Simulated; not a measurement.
# Mo2P2O10, a composed functional: a self-consistent calculation at fixed positions

Program: an electronic-structure code (development build), plane waves with its own PAW datasets. The cell matches entry 4000897 of the Crystallography Open Database, at 0.960 times its volume per atom.

## Input

Lengths are in Å, energies in eV and positions fractional. Keys for the starting density, mixing and convergence are left out.

```yaml
crystal:
  lattice:
    - [3.65224688, 3.55776781, 0.0]
    - [3.65224688, -3.55776781, 0.0]
    - [3.41341026, 0.0, -6.32732547]
  atoms:
    - { symbol: Mo, position: [0.7413, 0.2587, 0.5] }
    - { symbol: Mo, position: [0.2587, 0.7413, 0.0] }
    - { symbol: P, position: [0.84884, 0.61936, 0.7769] }
    - { symbol: P, position: [0.61936, 0.84884, 0.2769] }
    - { symbol: O, position: [0.06938, 0.41242, 0.2719] }
    - { symbol: O, position: [0.41242, 0.06938, 0.7719] }
    - { symbol: O, position: [0.91114, 0.87586, 0.5856] }
    - { symbol: O, position: [0.87586, 0.91114, 0.0856] }
    - { symbol: O, position: [0.09466, 0.54734, 0.8585] }
    - { symbol: O, position: [0.54734, 0.09466, 0.3585] }
    - { symbol: O, position: [0.7976, 0.3784, 0.72023] }
    - { symbol: O, position: [0.3784, 0.7976, 0.22023] }
    - { symbol: O, position: [0.5537, 0.5449, 0.9492] }
    - { symbol: O, position: [0.5449, 0.5537, 0.4492] }
kpoints:
  mp_grid: { grid: [4, 4, 3], shift: [0.5, 0.5, 0.0] }
magnetization:
  spin_polarized: false
scf:
  occupations: { method: cold, width: 0.1428 }
  lower_state_search: "off"
hamiltonian:
  pseudopotentials: { kind: paw }
  xc: { exchange: r2scan, correlation: pbe }
basis:
  ecutwfc: 500
```

## Result

- Free energy: -17139.7697 eV per cell, -1224.2693 eV per atom (its zero depends on the PAW datasets)
- Energy extrapolated to zero smearing: -17139.7568 eV per cell
- Valence electrons: 98
- k-points at the start of the run: 16
- Spin: not polarised

Electrons near each atom are the smooth valence density's integral over a sphere (radii in Å: Mo 1.40, P 1.39, O 0.95). The spheres may overlap, only waves up to 11 Å⁻¹ are summed, and the values aren't ionic charges.

| Atom | Electrons |
|---|---|
| Mo 1 | 13.50 |
| Mo 2 | 13.50 |
| P 3 | 10.31 |
| P 4 | 10.31 |
| O 5 | 5.75 |
| O 6 | 5.75 |
| O 7 | 6.00 |
| O 8 | 6.00 |
| O 9 | 5.95 |
| O 10 | 5.95 |
| O 11 | 6.08 |
| O 12 | 6.08 |
| O 13 | 6.07 |
| O 14 | 6.07 |

Long-wave Fourier components of the smooth valence density, as the integral over the cell of the density times exp(-iG·r), in electrons:

| h k l | d, Å | Re | Im |
|---|---|---|---|
| 0 1 0 | 4.770 | -6.09 | 9.16 |
| 1 0 0 | 4.770 | -6.09 | 9.16 |
| 1 0 1 | 4.684 | -0.84 | -16.4 |
| 0 1 1 | 4.684 | 0.84 | 16.4 |
| 1 -1 0 | 3.558 | -20.8 | 0.00 |
| 1 0 -1 | 3.292 | 7.12 | -25.1 |
| 0 1 -1 | 3.292 | -7.12 | 25.1 |
| 1 1 0 | 3.214 | 11.3 | 0.66 |
| 0 1 2 | 3.208 | 2.99 | -5.66 |
| 1 0 2 | 3.208 | 2.99 | -5.66 |
| 0 0 2 | 3.164 | 4.85 | 6.55 |
| 1 1 2 | 3.111 | 33.0 | -0.22 |
| 1 -1 1 | 3.101 | 14.1 | 4.00 |
| 1 -1 -1 | 3.101 | -14.1 | 4.00 |

This state isn't known to be the ground state.
